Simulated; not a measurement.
# S8Cr5I, a composed functional: a self-consistent calculation at fixed positions

Program: an electronic-structure code (development build), plane waves with its own PAW datasets. The cell is a known structure type with other elements put in, at an estimated volume. It was generated, and needn't be a real material.

## Input

Lengths are in Å, energies in eV and positions fractional. Keys for the starting density, mixing and convergence are left out.

```yaml
crystal:
  lattice:
    - [0.0, 3.411809, 0.0]
    - [8.822539, -1.705904, 0.0]
    - [2.170812, 0.0, -8.321966]
  atoms:
    - { symbol: S, position: [0.2406, 0.4812, 0.8409] }
    - { symbol: S, position: [0.7594, 0.5188, 0.1591] }
    - { symbol: Cr, position: [0.0, 0.0, 0.0] }
    - { symbol: Cr, position: [0.2947, 0.5894, 0.3356] }
    - { symbol: Cr, position: [0.7053, 0.4106, 0.6644] }
    - { symbol: S, position: [0.5749, 0.1498, 0.8441] }
    - { symbol: S, position: [0.4251, 0.8502, 0.1559] }
    - { symbol: Cr, position: [0.3408, 0.6816, 0.9839] }
    - { symbol: Cr, position: [0.6592, 0.3184, 0.0161] }
    - { symbol: I, position: [0.5, 0.0, 0.5] }
    - { symbol: S, position: [0.1712, 0.3424, 0.5111] }
    - { symbol: S, position: [0.8288, 0.6576, 0.4889] }
    - { symbol: S, position: [0.0885, 0.177, 0.166] }
    - { symbol: S, position: [0.9115, 0.823, 0.834] }
kpoints:
  mp_grid: { grid: [5, 2, 2], shift: [0.0, 0.5, 0.0] }
magnetization:
  spin_polarized: false
scf:
  occupations: { method: gaussian, width: 0.0191 }
  lower_state_search: "off"
hamiltonian:
  pseudopotentials: { kind: paw }
  xc: { exchange: r2scan, correlation: pbe }
basis:
  ecutwfc: 500
```

## Result

- Free energy: -31690.6447 eV per cell, -2263.6175 eV per atom (its zero depends on the PAW datasets)
- Energy extrapolated to zero smearing: -31690.6429 eV per cell
- Valence electrons: 135
- k-points at the start of the run: 10
- Spin: not polarised

Electrons near each atom are the smooth valence density's integral over a sphere (radii in Å: S 1.32, Cr 1.40, I 1.40). The spheres may overlap, only waves up to 11 Å⁻¹ are summed, and the values aren't ionic charges.

| Atom | Electrons |
|---|---|
| S 1 | 5.50 |
| S 2 | 5.50 |
| Cr 3 | 13.60 |
| Cr 4 | 13.54 |
| Cr 5 | 13.54 |
| S 6 | 5.50 |
| S 7 | 5.50 |
| Cr 8 | 13.57 |
| Cr 9 | 13.57 |
| I 10 | 14.96 |
| S 11 | 5.42 |
| S 12 | 5.42 |
| S 13 | 5.42 |
| S 14 | 5.42 |

Long-wave Fourier components of the smooth valence density, as its integral over the cell times exp(-iG·r), in electrons:

| h k l | d, Å | Re | Im |
|---|---|---|---|
| 0 1 0 | 8.537 | -9.73 | 0.00 |
| 0 0 1 | 8.322 | 16.4 | 0.00 |
| 0 1 1 | 6.892 | 13.6 | 0.00 |
| 0 1 -1 | 5.325 | -5.70 | 0.00 |
| 0 2 0 | 4.268 | 16.2 | 0.00 |
| 0 2 1 | 4.260 | -34.3 | 0.00 |
| 0 1 2 | 4.179 | 4.37 | 0.00 |
| 0 0 2 | 4.161 | 32.6 | 0.00 |
| 0 2 -1 | 3.460 | -0.98 | 0.00 |
| 0 2 2 | 3.446 | 21.6 | 0.00 |
| 0 1 -2 | 3.416 | 30.9 | 0.00 |
| 1 -1 0 | 3.346 | -14.3 | 0.00 |
| 1 0 0 | 3.346 | -14.3 | 0.00 |
| 1 0 1 | 3.159 | -4.12 | 0.00 |

This state isn't known to be the ground state.
